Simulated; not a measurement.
# O6CaBa2W, PBE: a self-consistent calculation at fixed positions

Program: an electronic-structure code (development build), plane waves with its own PAW datasets. The cell is disordered. It was generated, and needn't be a real material.

## Input

Lengths are in Å, energies in eV and positions fractional. Keys for the starting density, mixing and convergence are left out.

```yaml
crystal:
  lattice:
    - [5.509165, 0.350571, -0.706772]
    - [0.270432, 4.503809, -0.208407]
    - [-0.056345, 0.847964, 6.170063]
  atoms:
    - { symbol: O, position: [0.55376, 0.655135, 0.522291] }
    - { symbol: O, position: [0.888975, 0.18643, 0.21734] }
    - { symbol: O, position: [0.488505, 0.451281, 0.737914] }
    - { symbol: O, position: [0.567619, 0.057647, 0.425874] }
    - { symbol: Ca, position: [0.938112, 0.646857, 0.355579] }
    - { symbol: Ba, position: [0.237046, 0.026365, 0.676533] }
    - { symbol: Ba, position: [0.421627, 0.514858, 0.130464] }
    - { symbol: W, position: [0.875953, 0.526047, 0.834992] }
    - { symbol: O, position: [0.656995, 0.999579, 0.094693] }
    - { symbol: O, position: [0.205299, 0.049363, 0.139028] }
kpoints:
  mp_grid: { grid: [4, 4, 3], shift: [0.5, 0.0, 0.0] }
magnetization:
  spin_polarized: false
scf:
  occupations: { method: fermi_dirac }
  lower_state_search: "off"
hamiltonian:
  pseudopotentials: { kind: paw }
  xc: pbe
basis:
  ecutwfc: 420
```

## Result

- Free energy: -27491.3428 eV per cell, -2749.1343 eV per atom (its zero depends on the PAW datasets)
- Energy extrapolated to zero smearing: -27491.1772 eV per cell
- Valence electrons: 80
- k-points at the start of the run: 24
- Spin: not polarised

Electrons near each atom are the smooth valence density's integral over a sphere (radii in Å: O 0.95, Ca 1.40, Ba 1.40, W 1.40). The spheres may overlap, only waves up to 11 Å⁻¹ are summed, and the values aren't ionic charges.

| Atom | Electrons |
|---|---|
| O 1 | 5.49 |
| O 2 | 5.43 |
| O 3 | 5.57 |
| O 4 | 5.43 |
| Ca 5 | 8.60 |
| Ba 6 | 7.50 |
| Ba 7 | 7.57 |
| W 8 | 12.02 |
| O 9 | 5.42 |
| O 10 | 5.44 |

Long-wave Fourier components of the smooth valence density, as the integral over the cell of the density times exp(-iG·r), in electrons:

| h k l | d, Å | Re | Im |
|---|---|---|---|
| 0 0 1 | 6.143 | 1.06 | -4.35 |
| 1 0 0 | 5.466 | -3.25 | 7.29 |
| 0 1 0 | 4.454 | -5.00 | 1.49 |
| 1 0 -1 | 4.399 | 2.42 | 1.88 |
| 1 0 1 | 3.827 | 6.80 | -2.61 |
| 0 1 1 | 3.805 | -2.61 | -18.1 |
| 1 1 0 | 3.719 | -5.20 | -7.05 |
| 0 1 -1 | 3.435 | 1.01 | 6.38 |
| 1 -1 0 | 3.236 | 0.23 | -7.73 |
| 1 1 -1 | 3.188 | -4.88 | 0.59 |
| 1 1 1 | 3.174 | 10.0 | -1.25 |
| 1 -1 -1 | 3.074 | -9.40 | -1.39 |
| 0 0 2 | 3.071 | -8.12 | -3.16 |
| 1 0 -2 | 2.853 | 1.48 | -8.15 |

This state isn't known to be the ground state.
